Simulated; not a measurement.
# Tm2Ta2O8, a composed functional: a self-consistent calculation at fixed positions

Program: an electronic-structure code (development build), plane waves with its own PAW datasets. The cell is a known structure type with other elements put in, at an estimated volume. It was generated, and needn't be a real material.

## Input

Lengths are in Å, energies in eV and positions fractional. Keys for the starting density, mixing and convergence are left out.

```yaml
crystal:
  lattice:
    - [-0.493476, 0.0, 4.925802]
    - [5.338254, 0.0, 0.0]
    - [2.422389, 5.43823, 2.462901]
  atoms:
    - { symbol: Tm, position: [0.88264, 0.13264, 0.23472] }
    - { symbol: Tm, position: [0.11736, 0.86736, 0.76528] }
    - { symbol: Ta, position: [0.34936, 0.59936, 0.30128] }
    - { symbol: Ta, position: [0.65064, 0.40064, 0.69872] }
    - { symbol: O, position: [0.49997, 0.29667, 0.43606] }
    - { symbol: O, position: [0.06397, 0.76727, 0.43606] }
    - { symbol: O, position: [0.50003, 0.70333, 0.56394] }
    - { symbol: O, position: [0.93603, 0.23273, 0.56394] }
    - { symbol: O, position: [0.78232, 0.44552, 0.91276] }
    - { symbol: O, position: [0.30492, 0.14172, 0.91276] }
    - { symbol: O, position: [0.21768, 0.55448, 0.08724] }
    - { symbol: O, position: [0.69508, 0.85828, 0.08724] }
kpoints:
  mp_grid: { grid: [4, 4, 4], shift: [0.5, 0.5, 0.0] }
magnetization:
  spin_polarized: false
scf:
  occupations: { method: fermi_dirac }
  lower_state_search: standard
hamiltonian:
  pseudopotentials: { kind: paw }
  xc: { exchange: r2scan, correlation: pbe }
basis:
  ecutwfc: 500
```

## Result

- Free energy: -50291.6289 eV per cell, -4190.9691 eV per atom (its zero depends on the PAW datasets)
- Energy extrapolated to zero smearing: -50291.3038 eV per cell
- Valence electrons: 120
- k-points at the start of the run: 20
- Spin: not polarised

Electrons near each atom are the smooth valence density's integral over a sphere (radii in Å: Tm 1.40, Ta 1.40, O 0.95). The spheres may overlap, only waves up to 11 Å⁻¹ are summed, and the values aren't ionic charges.

| Atom | Electrons |
|---|---|
| Tm 1 | 20.77 |
| Tm 2 | 20.77 |
| Ta 3 | 12.61 |
| Ta 4 | 12.61 |
| O 5 | 5.87 |
| O 6 | 5.87 |
| O 7 | 5.87 |
| O 8 | 5.87 |
| O 9 | 5.89 |
| O 10 | 5.89 |
| O 11 | 5.89 |
| O 12 | 5.89 |

Long-wave Fourier components of the smooth valence density, as its integral over the cell times exp(-iG·r), in electrons:

| h k l | d, Å | Re | Im |
|---|---|---|---|
| 0 0 1 | 5.438 | -3.98 | 0.00 |
| 0 1 0 | 4.773 | 5.02 | 0.00 |
| 0 1 1 | 4.773 | -5.02 | 0.00 |
| 1 0 0 | 4.487 | 14.8 | 0.00 |
| 1 0 1 | 4.487 | 14.8 | 0.00 |
| 1 -1 1 | 3.118 | 45.9 | 0.00 |
| 1 -1 -1 | 3.118 | -45.9 | 0.00 |
| 0 1 2 | 2.994 | -14.8 | 0.00 |
| 0 1 -1 | 2.994 | 14.8 | 0.00 |
| 1 0 2 | 2.920 | -5.40 | 0.00 |
| 1 0 -1 | 2.920 | -5.40 | 0.00 |
| 1 1 0 | 2.910 | 42.2 | 0.00 |
| 1 1 2 | 2.910 | -42.2 | 0.00 |
| 0 0 2 | 2.719 | -18.5 | 0.00 |

This state isn't known to be the ground state.
